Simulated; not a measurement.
# MoS2Nd, BLYP: a self-consistent calculation at fixed positions

Program: an electronic-structure code (development build), plane waves with its own PAW datasets. The cell is a known structure type with other elements put in, at an estimated volume. It was generated, and needn't be a real material.

## Input

Lengths are in Å, energies in eV and positions fractional. Keys for the starting density, mixing and convergence are left out.

```yaml
crystal:
  lattice:
    - [3.94200922, 0.0, 0.0]
    - [-1.97100511, 3.41388549, 0.0]
    - [-1.97100511, 1.13796183, 6.6150503]
  atoms:
    - { symbol: Mo, position: [0.0, 0.0, 0.0] }
    - { symbol: S, position: [0.25741, 0.74259, 0.77223] }
    - { symbol: S, position: [0.74259, 0.25741, 0.22777] }
    - { symbol: Nd, position: [0.5, 0.5, 0.5] }
kpoints:
  mp_grid: { grid: [5, 5, 3], shift: [0.5, 0.5, 0.0] }
magnetization:
  spin_polarized: false
scf:
  occupations: { method: fermi_dirac }
  lower_state_search: "off"
hamiltonian:
  pseudopotentials: { kind: paw }
  xc: blyp
basis:
  ecutwfc: 420
```

## Result

- Free energy: -14135.2892 eV per cell, -3533.8223 eV per atom (its zero depends on the PAW datasets)
- Energy extrapolated to zero smearing: -14134.9692 eV per cell
- Valence electrons: 40
- k-points at the start of the run: 24
- Spin: not polarised

Electrons near each atom are the smooth valence density's integral over a sphere (radii in Å: Mo 1.40, S 1.32, Nd 1.40). The spheres may overlap, only waves up to 11 Å⁻¹ are summed, and the values aren't ionic charges.

| Atom | Electrons |
|---|---|
| Mo 1 | 12.28 |
| S 2 | 5.41 |
| S 3 | 5.41 |
| Nd 4 | 11.57 |

Long-wave Fourier components of the smooth valence density, as its integral over the cell times exp(-iG·r), in electrons:

| h k l | d, Å | Re | Im |
|---|---|---|---|
| 0 0 1 | 6.615 | 2.00 | 0.00 |
| 0 1 0 | 3.365 | 0.81 | 0.00 |
| 1 0 0 | 3.365 | 0.81 | 0.00 |
| 1 -1 -1 | 3.365 | 0.81 | 0.00 |
| 0 0 2 | 3.308 | 9.88 | 0.00 |
| 1 -1 0 | 3.228 | 9.50 | 0.00 |
| 0 1 1 | 3.228 | 9.50 | 0.00 |
| 1 0 -1 | 3.228 | 9.50 | 0.00 |
| 1 -1 -2 | 2.812 | 17.9 | 0.00 |
| 0 1 -1 | 2.812 | 17.9 | 0.00 |
| 1 0 1 | 2.812 | 17.9 | 0.00 |
| 0 1 2 | 2.588 | 0.31 | 0.00 |
| 1 0 -2 | 2.588 | 0.31 | 0.00 |
| 1 -1 1 | 2.588 | 0.32 | 0.00 |

This state isn't known to be the ground state.
